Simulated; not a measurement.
# O4C4H2Sr2, r2SCAN: a self-consistent calculation at fixed positions

Program: an electronic-structure code (development build), plane waves with its own PAW datasets. The cell is a known structure type with other elements put in, then strained and with its atoms displaced. It was generated, and needn't be a real material.

## Input

Lengths are in Å, energies in eV and positions fractional. Keys for the starting density, mixing and convergence are left out.

```yaml
crystal:
  lattice:
    - [3.855945, 0.019943, -0.020612]
    - [1.146253, 5.477054, -0.044866]
    - [0.47395, 1.817597, 7.818572]
  atoms:
    - { symbol: O, position: [0.912822, 0.81897, 0.719687] }
    - { symbol: O, position: [0.104713, 0.193949, 0.27755] }
    - { symbol: O, position: [0.617871, 0.274881, 0.648949] }
    - { symbol: O, position: [0.460298, 0.731082, 0.350992] }
    - { symbol: C, position: [0.79025, 0.047602, 0.73756] }
    - { symbol: C, position: [0.205673, 0.954525, 0.235411] }
    - { symbol: C, position: [0.930499, 0.103156, 0.928552] }
    - { symbol: C, position: [0.040975, 0.887983, 0.072831] }
    - { symbol: H, position: [0.863375, 0.327547, 0.948146] }
    - { symbol: H, position: [0.12031, 0.700457, 0.057686] }
    - { symbol: Sr, position: [0.411203, 0.698293, 0.602067] }
    - { symbol: Sr, position: [0.519166, 0.336449, 0.365026] }
kpoints:
  mp_grid: { grid: [5, 4, 3], shift: [0.0, 0.0, 0.5] }
magnetization:
  spin_polarized: false
scf:
  occupations: { method: fermi_dirac, width: 0.1005 }
  lower_state_search: "off"
hamiltonian:
  pseudopotentials: { kind: paw }
  xc: r2scan
basis:
  ecutwfc: 500
```

## Result

- Free energy: -10419.6996 eV per cell, -868.3083 eV per atom (its zero depends on the PAW datasets)
- Energy extrapolated to zero smearing: -10419.6949 eV per cell
- Valence electrons: 62
- k-points at the start of the run: 31
- Spin: not polarised

Electrons near each atom are the smooth valence density's integral over a sphere (radii in Å: O 0.95, C 1.06, H 0.66, Sr 1.40). The spheres may overlap, only waves up to 11 Å⁻¹ are summed, and the values aren't ionic charges.

| Atom | Electrons |
|---|---|
| O 1 | 5.99 |
| O 2 | 5.87 |
| O 3 | 5.92 |
| O 4 | 5.85 |
| C 5 | 4.82 |
| C 6 | 4.14 |
| C 7 | 3.94 |
| C 8 | 4.22 |
| H 9 | 0.69 |
| H 10 | 0.90 |
| Sr 11 | 8.56 |
| Sr 12 | 8.44 |

Long-wave Fourier components of the smooth valence density, as its integral over the cell times exp(-iG·r), in electrons:

| h k l | d, Å | Re | Im |
|---|---|---|---|
| 0 0 1 | 7.834 | -13.0 | -1.44 |
| 0 1 0 | 5.338 | 7.40 | 0.70 |
| 0 1 1 | 4.944 | 3.05 | 0.37 |
| 0 1 -1 | 4.020 | 12.6 | -2.41 |
| 0 0 2 | 3.917 | -12.3 | -0.79 |
| 1 0 0 | 3.770 | -3.63 | -0.19 |
| 0 1 2 | 3.551 | 1.66 | 0.41 |
| 1 1 0 | 3.425 | 19.0 | 0.01 |
| 1 0 1 | 3.408 | 3.62 | 2.92 |
| 1 0 -1 | 3.387 | 28.2 | -1.60 |
| 1 1 1 | 3.323 | -16.4 | 3.40 |
| 1 1 -1 | 2.980 | 8.66 | -1.56 |
| 0 1 -2 | 2.872 | -10.3 | 3.46 |
| 1 -1 0 | 2.821 | 6.27 | 0.74 |

This state isn't known to be the ground state.
